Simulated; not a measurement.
# Eu3Tb2, a composed functional: a self-consistent calculation at fixed positions

Program: an electronic-structure code (development build), plane waves with its own PAW datasets. The cell is a crystal's, with a point defect. It was generated, and needn't be a real material.

## Input

Lengths are in Å, energies in eV and positions fractional. Keys for the starting density, mixing and convergence are left out.

```yaml
crystal:
  lattice:
    - [0.013125, 4.675588, 4.700379]
    - [4.52142, 0.071378, 4.642125]
    - [4.479395, 4.57531, 0.113403]
  atoms:
    - { symbol: Eu, position: [0.617327, 0.638545, 0.619002] }
    - { symbol: Eu, position: [0.613366, 0.631242, 0.127802] }
    - { symbol: Eu, position: [0.621953, 0.130762, 0.633017] }
    - { symbol: Tb, position: [0.999432, 0.014933, 0.996786] }
    - { symbol: Tb, position: [0.25162, 0.253018, 0.229423] }
kpoints:
  mp_grid: { grid: [4, 4, 4], shift: [0.0, 0.5, 0.5] }
magnetization:
  spin_polarized: false
scf:
  occupations: { method: methfessel_paxton, width: 0.1842 }
  lower_state_search: "off"
hamiltonian:
  pseudopotentials: { kind: paw }
  xc:
    exchange: { pbe: { weight: 1.0, kappa: 0.632, mu: 0.1258 } }
    correlation: pbesol
basis:
  ecutwfc: 420
```

## Result

- Free energy: -45638.9707 eV per cell, -9127.7941 eV per atom (its zero depends on the PAW datasets)
- Energy extrapolated to zero smearing: -45638.7832 eV per cell
- Valence electrons: 89
- k-points at the start of the run: 32
- Spin: not polarised

Electrons near each atom are the smooth valence density's integral over a sphere (radii in Å: Eu 1.40, Tb 1.40). The spheres may overlap, only waves up to 11 Å⁻¹ are summed, and the values aren't ionic charges.

| Atom | Electrons |
|---|---|
| Eu 1 | 14.86 |
| Eu 2 | 14.87 |
| Eu 3 | 14.86 |
| Tb 4 | 16.79 |
| Tb 5 | 16.80 |

Long-wave Fourier components of the smooth valence density, as its integral over the cell times exp(-iG·r), in electrons:

| h k l | d, Å | Re | Im |
|---|---|---|---|
| 1 1 1 | 5.345 | 3.89 | 5.35 |
| 1 0 0 | 5.325 | -15.0 | 12.1 |
| 0 1 0 | 5.239 | 6.50 | -6.63 |
| 0 0 1 | 5.174 | 7.95 | -5.57 |
| 1 1 0 | 4.612 | 0.12 | -13.8 |
| 1 0 1 | 4.587 | 0.08 | -14.2 |
| 0 1 1 | 4.494 | 1.28 | 9.90 |
| 2 1 1 | 3.315 | 35.1 | 0.19 |
| 1 2 1 | 3.238 | 14.5 | 0.64 |
| 1 -1 0 | 3.221 | 34.3 | 3.21 |
| 1 1 2 | 3.199 | 14.1 | 0.61 |
| 1 0 -1 | 3.199 | 34.2 | -2.01 |
| 0 1 -1 | 3.193 | 14.2 | -4.34 |
| 2 2 1 | 2.810 | 17.0 | -20.2 |

This state isn't known to be the ground state.
